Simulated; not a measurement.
# Rh3SiTb, a composed functional: a self-consistent calculation at fixed positions

Program: an electronic-structure code (development build), plane waves with its own PAW datasets. The cell is a known structure type with other elements put in, at an estimated volume. It was generated, and needn't be a real material.

## Input

Lengths are in Å, energies in eV and positions fractional. Keys for the starting density, mixing and convergence are left out.

```yaml
crystal:
  lattice:
    - [4.389047, 0.0, 0.0]
    - [0.0, 4.389047, 0.0]
    - [0.0, 0.0, 4.389047]
  atoms:
    - { symbol: Rh, position: [0.0, 0.5, 0.5] }
    - { symbol: Rh, position: [0.5, 0.0, 0.5] }
    - { symbol: Rh, position: [0.5, 0.5, 0.0] }
    - { symbol: Si, position: [0.5, 0.5, 0.5] }
    - { symbol: Tb, position: [0.0, 0.0, 0.0] }
kpoints:
  mp_grid: { grid: [3, 3, 3], shift: [0, 0, 0] }
magnetization:
  spin_polarized: false
scf:
  occupations: { method: fermi_dirac }
hamiltonian:
  pseudopotentials: { kind: paw }
  xc: { preset: r2scan0, exx: 0.266 }
basis:
  ecutwfc: 500
```

## Result

The hybrid ran on the mesh above. Its free energy and density were then corrected to a 4×4×4 mesh, by adding the change that an r2SCAN run showed between the two meshes.

- Free energy: -29831.2722 eV per cell, -5966.2544 eV per atom (its zero depends on the PAW datasets)
- Valence electrons: 74
- Spin: not polarised

Electrons near each atom are the smooth valence density's integral over a sphere (radii in Å: Rh 1.40, Si 1.40, Tb 1.40). The spheres may overlap, only waves up to 11 Å⁻¹ are summed, and the values aren't ionic charges.

| Atom | Electrons |
|---|---|
| Rh 1 | 16.59 |
| Rh 2 | 16.59 |
| Rh 3 | 16.59 |
| Si 4 | 5.17 |
| Tb 5 | 16.55 |

Long-wave Fourier components of the smooth valence density, as its integral over the cell times exp(-iG·r), in electrons:

| h k l | d, Å | Re | Im |
|---|---|---|---|
| 0 0 1 | 4.389 | -1.39 | 0.00 |
| 0 1 0 | 4.389 | -1.39 | 0.00 |
| 1 0 0 | 4.389 | -1.39 | 0.00 |
| 0 1 1 | 3.103 | 1.76 | 0.00 |
| 0 1 -1 | 3.103 | 1.76 | 0.00 |
| 1 0 1 | 3.103 | 1.76 | 0.00 |
| 1 0 -1 | 3.103 | 1.76 | 0.00 |
| 1 1 0 | 3.103 | 1.76 | 0.00 |
| 1 -1 0 | 3.103 | 1.76 | 0.00 |
| 1 1 1 | 2.534 | 36.7 | 0.00 |
| 1 1 -1 | 2.534 | 36.7 | 0.00 |
| 1 -1 1 | 2.534 | 36.7 | 0.00 |
| 1 -1 -1 | 2.534 | 36.7 | 0.00 |
| 0 0 2 | 2.195 | 31.6 | 0.00 |

This state isn't known to be the ground state.
